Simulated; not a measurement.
# Br6Ho2, r2SCAN: a self-consistent calculation at fixed positions

Program: an electronic-structure code (development build), plane waves with its own PAW datasets. The cell is a known structure type with other elements put in, at an estimated volume. It was generated, and needn't be a real material.

## Input

Lengths are in Å, energies in eV and positions fractional. Keys for the starting density, mixing and convergence are left out.

```yaml
crystal:
  lattice:
    - [6.74349704, 0.0, 0.0]
    - [-3.37174852, 5.84004794, 0.0]
    - [-3.37174852, 1.94668298, 6.46521133]
  atoms:
    - { symbol: Br, position: [0.7321, 0.9209, 0.2391] }
    - { symbol: Br, position: [0.0791, 0.5721, 0.2391] }
    - { symbol: Br, position: [0.4279, 0.2679, 0.2391] }
    - { symbol: Br, position: [0.2679, 0.0791, 0.7609] }
    - { symbol: Br, position: [0.9209, 0.4279, 0.7609] }
    - { symbol: Br, position: [0.5721, 0.7321, 0.7609] }
    - { symbol: Ho, position: [0.3336, 0.6664, 0.0008] }
    - { symbol: Ho, position: [0.6664, 0.3336, 0.9992] }
kpoints:
  mp_grid: { grid: [3, 3, 3], shift: [0.0, 0.0, 0.5] }
magnetization:
  spin_polarized: false
scf:
  occupations: { method: fermi_dirac, width: 0.0894 }
hamiltonian:
  pseudopotentials: { kind: paw }
  xc: r2scan
basis:
  ecutwfc: 500
```

## Result

- Free energy: -39428.1798 eV per cell, -4928.5225 eV per atom (its zero depends on the PAW datasets)
- Energy extrapolated to zero smearing: -39427.8686 eV per cell
- Valence electrons: 84
- k-points at the start of the run: 14 (the crystal's symmetry wasn't imposed)
- Spin: not polarised

Electrons near each atom are the smooth valence density's integral over a sphere (radii in Å: Br 1.40, Ho 1.40). The spheres may overlap, only waves up to 11 Å⁻¹ are summed, and the values aren't ionic charges.

| Atom | Electrons |
|---|---|
| Br 1 | 6.18 |
| Br 2 | 6.18 |
| Br 3 | 6.18 |
| Br 4 | 6.18 |
| Br 5 | 6.18 |
| Br 6 | 6.18 |
| Ho 7 | 18.96 |
| Ho 8 | 18.96 |

Long-wave Fourier components of the smooth valence density, as its integral over the cell times exp(-iG·r), in electrons:

| h k l | d, Å | Re | Im |
|---|---|---|---|
| 0 0 1 | 6.465 | 39.4 | 0.00 |
| 0 1 0 | 5.592 | -19.3 | 0.00 |
| 1 0 0 | 5.592 | -19.3 | 0.01 |
| 1 -1 -1 | 5.592 | -19.3 | 0.01 |
| 0 1 1 | 5.003 | -18.0 | -0.01 |
| 1 0 -1 | 5.003 | -18.0 | -0.01 |
| 1 -1 0 | 5.003 | -18.0 | 0.00 |
| 0 1 -1 | 3.731 | -14.9 | 0.00 |
| 1 0 1 | 3.731 | -14.9 | 0.00 |
| 1 -1 -2 | 3.731 | -14.9 | 0.00 |
| 1 1 0 | 3.372 | 18.6 | 0.00 |
| 1 -2 -1 | 3.372 | 18.6 | 0.00 |
| 2 -1 -1 | 3.372 | 18.6 | 0.00 |
| 0 0 2 | 3.233 | 8.96 | 0.00 |

This state isn't known to be the ground state.
